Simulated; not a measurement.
# Os2Bi4, PBE: a self-consistent calculation at fixed positions

Program: an electronic-structure code (development build), plane waves with its own PAW datasets. The cell is a known structure type with other elements put in, then strained and with its atoms displaced. It was generated, and needn't be a real material.

## Input

Lengths are in Å, energies in eV and positions fractional. Keys for the starting density, mixing and convergence are left out.

```yaml
crystal:
  lattice:
    - [6.164674, -0.001459, 0.082737]
    - [-0.001645, 6.764639, -0.00011]
    - [0.044648, -5.3e-05, 3.359117]
  atoms:
    - { symbol: Os, position: [0.003565, 0.017978, 0.967568] }
    - { symbol: Os, position: [0.478791, 0.510209, 0.615902] }
    - { symbol: Bi, position: [0.180955, 0.318674, 0.969097] }
    - { symbol: Bi, position: [0.793183, 0.624441, 0.934613] }
    - { symbol: Bi, position: [0.673532, 0.160944, 0.57154] }
    - { symbol: Bi, position: [0.362254, 0.846397, 0.464643] }
kpoints:
  mp_grid: { grid: [3, 3, 5], shift: [0.0, 0.5, 0.0] }
magnetization:
  spin_polarized: false
scf:
  occupations: { method: fermi_dirac }
  lower_state_search: "off"
hamiltonian:
  pseudopotentials: { kind: paw }
  xc: pbe
basis:
  ecutwfc: 420
```

## Result

- Free energy: -72348.9358 eV per cell, -12058.1560 eV per atom (its zero depends on the PAW datasets)
- Energy extrapolated to zero smearing: -72348.8999 eV per cell
- Valence electrons: 92
- k-points at the start of the run: 23
- Spin: not polarised

Electrons near each atom are the smooth valence density's integral over a sphere (radii in Å: Os 1.40, Bi 1.40). The spheres may overlap, only waves up to 11 Å⁻¹ are summed, and the values aren't ionic charges.

| Atom | Electrons |
|---|---|
| Os 1 | 14.97 |
| Os 2 | 15.30 |
| Bi 3 | 13.26 |
| Bi 4 | 13.10 |
| Bi 5 | 13.03 |
| Bi 6 | 13.05 |

Long-wave Fourier components of the smooth valence density, as its integral over the cell times exp(-iG·r), in electrons:

| h k l | d, Å | Re | Im |
|---|---|---|---|
| 0 1 0 | 6.765 | -0.42 | -3.63 |
| 1 0 0 | 6.163 | -5.15 | 0.12 |
| 1 -1 0 | 4.557 | 15.1 | 4.31 |
| 1 1 0 | 4.555 | 12.5 | -7.44 |
| 0 2 0 | 3.382 | 7.42 | -5.53 |
| 0 0 1 | 3.358 | 2.58 | 16.0 |
| 2 0 0 | 3.082 | 0.28 | 1.36 |
| 0 1 -1 | 3.008 | -4.18 | 2.61 |
| 0 1 1 | 3.008 | 2.44 | -10.1 |
| 1 0 1 | 2.982 | 24.0 | -2.99 |
| 1 -2 0 | 2.966 | -23.2 | 4.37 |
| 1 2 0 | 2.965 | 25.3 | 0.26 |
| 1 0 -1 | 2.916 | 33.4 | 3.32 |
| 2 -1 0 | 2.805 | 22.6 | -4.00 |

This state isn't known to be the ground state.
